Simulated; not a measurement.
# Bi16C7, a composed functional: a self-consistent calculation at fixed positions

Program: an electronic-structure code (development build), plane waves with its own PAW datasets. The cell is a crystal's, with a point defect. It was generated, and needn't be a real material.

## Input

Lengths are in Å, energies in eV and positions fractional. Keys for the starting density, mixing and convergence are left out.

```yaml
crystal:
  lattice:
    - [5.406415, 1.934245, 4.394492]
    - [9.041816, -1.595766, -4.571156]
    - [1.987806, 5.547864, -4.517065]
  atoms:
    - { symbol: Bi, position: [0.087291, 0.067312, 0.343294] }
    - { symbol: Bi, position: [0.328079, 0.320206, 0.320994] }
    - { symbol: Bi, position: [0.60213, 0.573424, 0.357536] }
    - { symbol: Bi, position: [0.861668, 0.821605, 0.345466] }
    - { symbol: Bi, position: [0.582647, 0.069654, 0.823545] }
    - { symbol: Bi, position: [0.862604, 0.330044, 0.836894] }
    - { symbol: Bi, position: [0.089732, 0.579848, 0.865393] }
    - { symbol: Bi, position: [0.323318, 0.802972, 0.826023] }
    - { symbol: Bi, position: [0.633197, 0.195765, 0.136628] }
    - { symbol: Bi, position: [0.90311, 0.396415, 0.178059] }
    - { symbol: Bi, position: [0.155169, 0.652243, 0.186489] }
    - { symbol: Bi, position: [0.460302, 0.875531, 0.19943] }
    - { symbol: Bi, position: [0.177351, 0.156388, 0.65008] }
    - { symbol: Bi, position: [0.426922, 0.410156, 0.659538] }
    - { symbol: Bi, position: [0.671047, 0.680503, 0.665163] }
    - { symbol: Bi, position: [0.91919, 0.925576, 0.702938] }
    - { symbol: C, position: [0.98942, 0.010948, 0.981672] }
    - { symbol: C, position: [0.240734, 0.257504, 0.994638] }
    - { symbol: C, position: [0.519173, 0.468247, 0.017743] }
    - { symbol: C, position: [0.723685, 0.769931, 0.984684] }
    - { symbol: C, position: [0.742591, 0.263076, 0.507773] }
    - { symbol: C, position: [0.989273, 0.518565, 0.514693] }
    - { symbol: C, position: [0.295998, 0.732374, 0.521592] }
kpoints:
  mp_grid: { grid: [3, 2, 3], shift: [0.5, 0.0, 0.0] }
magnetization:
  spin_polarized: false
scf:
  occupations: { method: gaussian, width: 0.02 }
  lower_state_search: "off"
hamiltonian:
  pseudopotentials: { kind: paw }
  xc: { exchange: { pbe: 0.44, rpbe: 0.56 }, correlation: pbe }
basis:
  ecutwfc: 420
```

## Result

- Free energy: -200200.3007 eV per cell, -8704.3609 eV per atom (its zero depends on the PAW datasets)
- Energy extrapolated to zero smearing: -200200.2977 eV per cell
- Valence electrons: 268
- k-points at the start of the run: 10
- Spin: not polarised

Electrons near each atom are the smooth valence density's integral over a sphere (radii in Å: Bi 1.40, C 1.06). The spheres may overlap, only waves up to 11 Å⁻¹ are summed, and the values aren't ionic charges.

| Atom | Electrons |
|---|---|
| Bi 1 | 12.90 |
| Bi 2 | 13.01 |
| Bi 3 | 13.01 |
| Bi 4 | 12.95 |
| Bi 5 | 12.97 |
| Bi 6 | 12.87 |
| Bi 7 | 12.91 |
| Bi 8 | 12.95 |
| Bi 9 | 12.95 |
| Bi 10 | 12.96 |
| Bi 11 | 12.96 |
| Bi 12 | 12.98 |
| Bi 13 | 12.97 |
| Bi 14 | 12.88 |
| Bi 15 | 12.96 |
| Bi 16 | 13.03 |
| C 17 | 3.21 |
| C 18 | 3.23 |
| C 19 | 3.30 |
| C 20 | 3.26 |
| C 21 | 3.24 |
| C 22 | 3.26 |
| C 23 | 3.28 |

Long-wave Fourier components of the smooth valence density, as its integral over the cell times exp(-iG·r), in electrons:

| h k l | d, Å | Re | Im |
|---|---|---|---|
| 0 1 0 | 8.793 | -7.54 | 1.04 |
| 0 1 1 | 6.891 | -1.07 | 3.31 |
| 0 0 1 | 6.784 | 0.79 | 1.30 |
| 1 0 0 | 6.732 | 3.29 | 1.64 |
| 1 1 0 | 6.637 | 3.52 | 0.28 |
| 1 1 1 | 5.258 | -3.17 | 12.1 |
| 1 0 -1 | 5.099 | 0.75 | 1.66 |
| 0 2 1 | 4.649 | 3.36 | 10.2 |
| 1 -1 0 | 4.598 | 5.20 | 0.01 |
| 0 1 -1 | 4.552 | 1.65 | -9.94 |
| 1 2 1 | 4.514 | -10.4 | 2.07 |
| 1 0 1 | 4.511 | -0.83 | 3.71 |
| 1 2 0 | 4.508 | 2.35 | -0.53 |
| 1 -1 -1 | 4.468 | -57.3 | 5.90 |

This state isn't known to be the ground state.
